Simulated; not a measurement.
# AuNaBa4O8, RPBE: a self-consistent calculation at fixed positions

Program: an electronic-structure code (development build), plane waves with its own PAW datasets. The cell is strained, with displaced atoms. It was generated, and needn't be a real material.

## Input

Lengths are in Å, energies in eV and positions fractional. Keys for the starting density, mixing and convergence are left out.

```yaml
crystal:
  lattice:
    - [0.0056, 6.125866, 0.051863]
    - [6.037691, 0.0056, 0.056571]
    - [2.94834, 2.998528, -7.796307]
  atoms:
    - { symbol: Au, position: [0.979793, 0.011034, 0.994148] }
    - { symbol: Na, position: [0.500648, 0.540843, 0.985402] }
    - { symbol: Ba, position: [0.620252, 0.126352, 0.76101] }
    - { symbol: Ba, position: [0.086903, 0.631027, 0.753081] }
    - { symbol: Ba, position: [0.374167, 0.833438, 0.253553] }
    - { symbol: Ba, position: [0.892075, 0.380594, 0.25677] }
    - { symbol: O, position: [0.348453, 0.379353, 0.298006] }
    - { symbol: O, position: [0.685581, 0.640073, 0.682387] }
    - { symbol: O, position: [0.272574, 0.250523, 0.479848] }
    - { symbol: O, position: [0.74101, 0.715685, 0.508341] }
    - { symbol: O, position: [0.232288, 0.225836, 0.009335] }
    - { symbol: O, position: [0.247936, 0.721663, 0.014162] }
    - { symbol: O, position: [0.759991, 0.759568, 0.008748] }
    - { symbol: O, position: [0.803001, 0.214041, 0.98964] }
kpoints:
  mp_grid: { grid: [3, 3, 3], shift: [0.0, 0.5, 0.5] }
magnetization:
  spin_polarized: false
scf:
  occupations: { method: fermi_dirac, width: 0.0159 }
  lower_state_search: "off"
hamiltonian:
  pseudopotentials: { kind: paw }
  xc: rpbe
basis:
  ecutwfc: 420
```

## Result

- Free energy: -43041.7681 eV per cell, -3074.4120 eV per atom (its zero depends on the PAW datasets)
- Energy extrapolated to zero smearing: -43041.7681 eV per cell
- Valence electrons: 116
- k-points at the start of the run: 14
- Spin: not polarised

Electrons near each atom are the smooth valence density's integral over a sphere (radii in Å: Au 1.40, Na 1.40, Ba 1.40, O 0.95). The spheres may overlap, only waves up to 11 Å⁻¹ are summed, and the values aren't ionic charges.

| Atom | Electrons |
|---|---|
| Au 1 | 18.91 |
| Na 2 | 8.83 |
| Ba 3 | 7.34 |
| Ba 4 | 7.35 |
| Ba 5 | 7.36 |
| Ba 6 | 7.33 |
| O 7 | 5.68 |
| O 8 | 5.79 |
| O 9 | 5.60 |
| O 10 | 5.72 |
| O 11 | 5.56 |
| O 12 | 5.59 |
| O 13 | 5.66 |
| O 14 | 6.00 |

Long-wave Fourier components of the smooth valence density, as its integral over the cell times exp(-iG·r), in electrons:

| h k l | d, Å | Re | Im |
|---|---|---|---|
| 0 0 1 | 7.849 | 33.9 | -0.14 |
| 1 0 0 | 5.739 | 5.78 | 2.81 |
| 1 0 1 | 5.674 | 0.80 | 2.47 |
| 0 1 0 | 5.670 | -0.56 | 2.89 |
| 0 1 1 | 5.600 | 7.32 | 2.70 |
| 1 1 1 | 4.303 | 21.1 | -0.83 |
| 1 -1 0 | 4.296 | 21.3 | 6.20 |
| 1 0 -1 | 4.012 | 23.2 | -0.52 |
| 0 1 -1 | 3.991 | 18.5 | -1.31 |
| 1 0 2 | 3.946 | 16.3 | 0.84 |
| 0 0 2 | 3.924 | 24.0 | 2.38 |
| 0 1 2 | 3.918 | 21.8 | 0.78 |
| 1 1 0 | 3.814 | 7.36 | -1.40 |
| 1 -1 1 | 3.771 | 12.5 | 9.58 |

This state isn't known to be the ground state.
